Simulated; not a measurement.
# RhTi, PBE +U: a self-consistent calculation at fixed positions

Program: an electronic-structure code (development build), plane waves with its own PAW datasets. The cell is a known structure type with other elements put in, at an estimated volume. It was generated, and needn't be a real material.

## Input

Lengths are in Å, energies in eV and positions fractional. Keys for the starting density, mixing and convergence are left out.

```yaml
crystal:
  lattice:
    - [3.093484, 0.0, 0.0]
    - [0.0, 3.093484, 0.0]
    - [0.0, 0.0, 3.093484]
  atoms:
    - { symbol: Rh, position: [0.0, 0.0, 0.0] }
    - { symbol: Ti, position: [0.5, 0.5, 0.5] }
kpoints:
  mp_grid: { grid: [6, 6, 6], shift: [0.0, 0.0, 0.0] }
magnetization:
  spin_polarized: false
scf:
  occupations: { method: fermi_dirac }
  lower_state_search: "off"
hamiltonian:
  pseudopotentials: { kind: paw }
  xc: pbe
  hubbard: { projectors: atomic, sites: [{ species: Rh, l: d, u_eff: 2.88 }] }
basis:
  ecutwfc: 420
```

## Result

- Free energy: -8902.7148 eV per cell, -4451.3574 eV per atom (its zero depends on the PAW datasets)
- Energy extrapolated to zero smearing: -8902.6724 eV per cell
- Valence electrons: 29
- k-points at the start of the run: 20
- Spin: not polarised

Electrons near each atom are the smooth valence density's integral over a sphere (radii in Å: Rh 1.40, Ti 1.40). The spheres may overlap, only waves up to 11 Å⁻¹ are summed, and the values aren't ionic charges.

| Atom | Electrons |
|---|---|
| Rh 1 | 16.50 |
| Ti 2 | 11.02 |

Eigenvalues of the Hubbard occupation matrices (for one spin):

- Rh 1 4d: 0.87 0.87 0.93 0.93 0.93

Long-wave Fourier components of the smooth valence density, as its integral over the cell times exp(-iG·r), in electrons:

| h k l | d, Å | Re | Im |
|---|---|---|---|
| 0 0 1 | 3.094 | 3.61 | 0.00 |
| 0 1 0 | 3.094 | 3.61 | 0.00 |
| 1 0 0 | 3.094 | 3.61 | 0.00 |
| 0 1 1 | 2.187 | 12.9 | 0.00 |
| 0 1 -1 | 2.187 | 12.9 | 0.00 |
| 1 0 1 | 2.187 | 12.9 | 0.00 |
| 1 0 -1 | 2.187 | 12.9 | 0.00 |
| 1 1 0 | 2.187 | 12.9 | 0.00 |
| 1 -1 0 | 2.187 | 12.9 | 0.00 |
| 1 1 1 | 1.786 | 1.36 | 0.00 |
| 1 1 -1 | 1.786 | 1.36 | 0.00 |
| 1 -1 1 | 1.786 | 1.36 | 0.00 |
| 1 -1 -1 | 1.786 | 1.36 | 0.00 |
| 0 0 2 | 1.547 | 7.25 | 0.00 |

This state isn't known to be the ground state.
